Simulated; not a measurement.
# AlPr, HSE06: a self-consistent calculation at fixed positions

Program: an electronic-structure code (development build), plane waves with its own PAW datasets. The cell is a known structure type with other elements put in, at an estimated volume. It was generated, and needn't be a real material.

## Input

Lengths are in Å, energies in eV and positions fractional. Keys for the starting density, mixing and convergence are left out.

```yaml
crystal:
  lattice:
    - [0.0, 2.91772165, 2.91772165]
    - [2.91772165, 0.0, 2.91772165]
    - [2.91772165, 2.91772165, 0.0]
  atoms:
    - { symbol: Al, position: [0.0, 0.0, 0.0], spin: 0.0 }
    - { symbol: Pr, position: [0.5, 0.5, 0.5], spin: 2.0 }
kpoints:
  mp_grid: { grid: [5, 5, 5], shift: [0, 0, 0] }
magnetization:
  spin_polarized: true
scf:
  occupations: { method: cold, width: 0.0169 }
hamiltonian:
  pseudopotentials: { kind: paw }
  xc: hse06
basis:
  ecutwfc: 420
```

## Result

- Free energy: -7474.9711 eV per cell, -3737.4856 eV per atom (its zero depends on the PAW datasets)
- Energy extrapolated to zero smearing: -7474.9711 eV per cell
- Valence electrons: 16
- k-points at the start of the run: 10
- Spin: collinear
- Total spin moment of the cell: about 2.8 μB

Electrons near each atom are the smooth valence density's integral over a sphere (radii in Å: Al 1.40, Pr 1.40). The spheres may overlap, only waves up to 11 Å⁻¹ are summed, and the values aren't ionic charges. The spin moments are the program's own, from other spheres that don't overlap.

| Atom | Electrons | Spin moment, μB |
|---|---|---|
| Al 1 | 2.16 | 0.24 |
| Pr 2 | 10.50 | 2.15 |

Long-wave Fourier components of the smooth valence density, as its integral over the cell times exp(-iG·r), in electrons:

| h k l | d, Å | Re | Im |
|---|---|---|---|
| 0 0 1 | 3.369 | -5.69 | 0.00 |
| 0 1 0 | 3.369 | -5.69 | 0.00 |
| 1 0 0 | 3.369 | -5.69 | 0.00 |
| 1 1 1 | 3.369 | -5.69 | 0.00 |
| 0 1 1 | 2.918 | 5.65 | 0.00 |
| 1 0 1 | 2.918 | 5.65 | 0.00 |
| 1 1 0 | 2.918 | 5.64 | 0.00 |
| 0 1 -1 | 2.063 | 2.58 | 0.00 |
| 1 0 -1 | 2.063 | 2.58 | 0.00 |
| 1 1 2 | 2.063 | 2.58 | 0.00 |
| 1 2 1 | 2.063 | 2.58 | 0.00 |
| 1 -1 0 | 2.063 | 2.58 | 0.00 |
| 2 1 1 | 2.063 | 2.58 | 0.00 |
| 0 1 2 | 1.760 | -1.63 | 0.00 |

This state isn't known to be the ground state. A hybrid can settle in a wrong state on a partly filled d or f shell, so these values are doubtful.
